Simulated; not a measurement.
# Li2AuTlSc2Ag4Ga2, r2SCAN: a self-consistent calculation at fixed positions

Program: an electronic-structure code (development build), plane waves with its own PAW datasets. The cell is a stack of two films. It was generated, and needn't be a real material.

## Input

Lengths are in Å, energies in eV and positions fractional. Keys for the starting density, mixing and convergence are left out.

```yaml
crystal:
  lattice:
    - [4.745459, 0.092372, -0.005686]
    - [2.292733, -3.943236, 0.010004]
    - [-0.014649, -0.038221, 12.001013]
  atoms:
    - { symbol: Li, position: [0.90556, 0.575511, 0.267333] }
    - { symbol: Au, position: [0.210344, 0.930197, 0.121117] }
    - { symbol: Li, position: [0.90892, 0.564661, 0.038305] }
    - { symbol: Tl, position: [0.57199, 0.242747, 0.190337] }
    - { symbol: Sc, position: [0.302513, 0.495872, 0.553845] }
    - { symbol: Sc, position: [0.664947, 0.795428, 0.874367] }
    - { symbol: Ag, position: [0.972275, 0.156019, 0.485529] }
    - { symbol: Ag, position: [0.342021, 0.443799, 0.795794] }
    - { symbol: Ag, position: [0.653318, 0.796559, 0.639577] }
    - { symbol: Ag, position: [0.981653, 0.130925, 0.955264] }
    - { symbol: Ga, position: [0.65307, 0.836549, 0.403241] }
    - { symbol: Ga, position: [0.976042, 0.164057, 0.709294] }
kpoints:
  mp_grid: { grid: [4, 5, 2], shift: [0.0, 0.5, 0.0] }
magnetization:
  spin_polarized: false
scf:
  occupations: { method: fermi_dirac }
  lower_state_search: "off"
hamiltonian:
  pseudopotentials: { kind: paw }
  xc: r2scan
basis:
  ecutwfc: 500
```

## Result

- Free energy: -67308.2836 eV per cell, -5609.0236 eV per atom (its zero depends on the PAW datasets)
- Energy extrapolated to zero smearing: -67308.1808 eV per cell
- Valence electrons: 162
- k-points at the start of the run: 22
- Spin: not polarised

Electrons near each atom are the smooth valence density's integral over a sphere (radii in Å: Li 1.40, Au 1.40, Tl 1.40, Sc 1.40, Ag 1.40, Ga 1.40). The spheres may overlap, only waves up to 11 Å⁻¹ are summed, and the values aren't ionic charges.

| Atom | Electrons |
|---|---|
| Li 1 | 3.02 |
| Au 2 | 18.12 |
| Li 3 | 3.37 |
| Tl 4 | 11.36 |
| Sc 5 | 9.45 |
| Sc 6 | 9.51 |
| Ag 7 | 18.18 |
| Ag 8 | 18.14 |
| Ag 9 | 18.20 |
| Ag 10 | 18.54 |
| Ga 11 | 11.97 |
| Ga 12 | 11.97 |

Long-wave Fourier components of the smooth valence density, as its integral over the cell times exp(-iG·r), in electrons:

| h k l | d, Å | Re | Im |
|---|---|---|---|
| 0 0 1 | 12.001 | -2.97 | 23.5 |
| 0 0 2 | 6.000 | 7.37 | -11.3 |
| 1 0 0 | 4.149 | 9.97 | 5.90 |
| 1 1 0 | 4.007 | 10.3 | -17.3 |
| 0 0 3 | 4.000 | -17.6 | -7.31 |
| 0 1 0 | 3.987 | 23.4 | -8.00 |
| 1 0 -1 | 3.928 | 6.81 | -16.7 |
| 1 0 1 | 3.915 | 4.66 | -14.8 |
| 1 1 1 | 3.802 | 13.0 | -6.75 |
| 1 1 -1 | 3.800 | 18.6 | 2.04 |
| 0 1 1 | 3.791 | 6.92 | -20.1 |
| 0 1 -1 | 3.776 | 3.50 | 7.06 |
| 1 0 -2 | 3.421 | 36.7 | 1.77 |
| 1 0 2 | 3.404 | 15.0 | 6.85 |

This state isn't known to be the ground state.
